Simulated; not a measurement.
# LuRh2Si2, a composed functional: a self-consistent calculation at fixed positions

Program: an electronic-structure code (development build), plane waves with its own PAW datasets. The cell is a known structure type with other elements put in, then strained and with its atoms displaced. It was generated, and needn't be a real material.

## Input

Lengths are in Å, energies in eV and positions fractional. Keys for the starting density, mixing and convergence are left out.

```yaml
crystal:
  lattice:
    - [-0.010811, 4.0591, 0.020921]
    - [4.02173, -0.010811, 0.051974]
    - [1.946257, 2.000315, -4.553383]
  atoms:
    - { symbol: Lu, position: [0.997891, 0.002691, 0.9888] }
    - { symbol: Rh, position: [0.742446, 0.246511, 0.500494] }
    - { symbol: Rh, position: [0.238347, 0.732364, 0.494032] }
    - { symbol: Si, position: [0.292626, 0.28696, 0.429832] }
    - { symbol: Si, position: [0.722447, 0.71536, 0.560815] }
kpoints:
  mp_grid: { grid: [5, 5, 4], shift: [0.5, 0.0, 0.0] }
magnetization:
  spin_polarized: false
scf:
  occupations: { method: fermi_dirac }
  lower_state_search: "off"
hamiltonian:
  pseudopotentials: { kind: paw }
  xc:
    exchange: { pbe: { weight: 1.0, kappa: 0.939, mu: 0.1228 } }
    correlation: pbesol
basis:
  ecutwfc: 420
```

## Result

- Free energy: -28528.2404 eV per cell, -5705.6481 eV per atom (its zero depends on the PAW datasets)
- Energy extrapolated to zero smearing: -28528.1952 eV per cell
- Valence electrons: 67
- k-points at the start of the run: 51
- Spin: not polarised

Electrons near each atom are the smooth valence density's integral over a sphere (radii in Å: Lu 1.40, Rh 1.40, Si 1.40). The spheres may overlap, only waves up to 11 Å⁻¹ are summed, and the values aren't ionic charges.

| Atom | Electrons |
|---|---|
| Lu 1 | 23.01 |
| Rh 2 | 17.69 |
| Rh 3 | 17.70 |
| Si 4 | 6.11 |
| Si 5 | 6.01 |

Long-wave Fourier components of the smooth valence density, as its integral over the cell times exp(-iG·r), in electrons:

| h k l | d, Å | Re | Im |
|---|---|---|---|
| 0 0 1 | 4.588 | -11.3 | 0.86 |
| 1 0 0 | 3.727 | 18.8 | 0.31 |
| 0 1 0 | 3.718 | 17.3 | -0.39 |
| 1 0 1 | 3.698 | 17.6 | 1.56 |
| 0 1 1 | 3.648 | 20.0 | 1.15 |
| 1 -1 0 | 2.864 | -2.08 | 0.54 |
| 1 1 1 | 2.849 | -1.82 | -1.98 |
| 0 1 -1 | 2.465 | 16.0 | -1.31 |
| 1 0 -1 | 2.455 | 15.6 | -0.90 |
| 1 1 0 | 2.448 | 31.5 | 2.28 |
| 1 -1 1 | 2.442 | 31.5 | 1.72 |
| 1 0 2 | 2.431 | 16.1 | 2.36 |
| 1 -1 -1 | 2.418 | 31.2 | -0.92 |
| 0 1 2 | 2.405 | 13.6 | 1.69 |

This state isn't known to be the ground state.
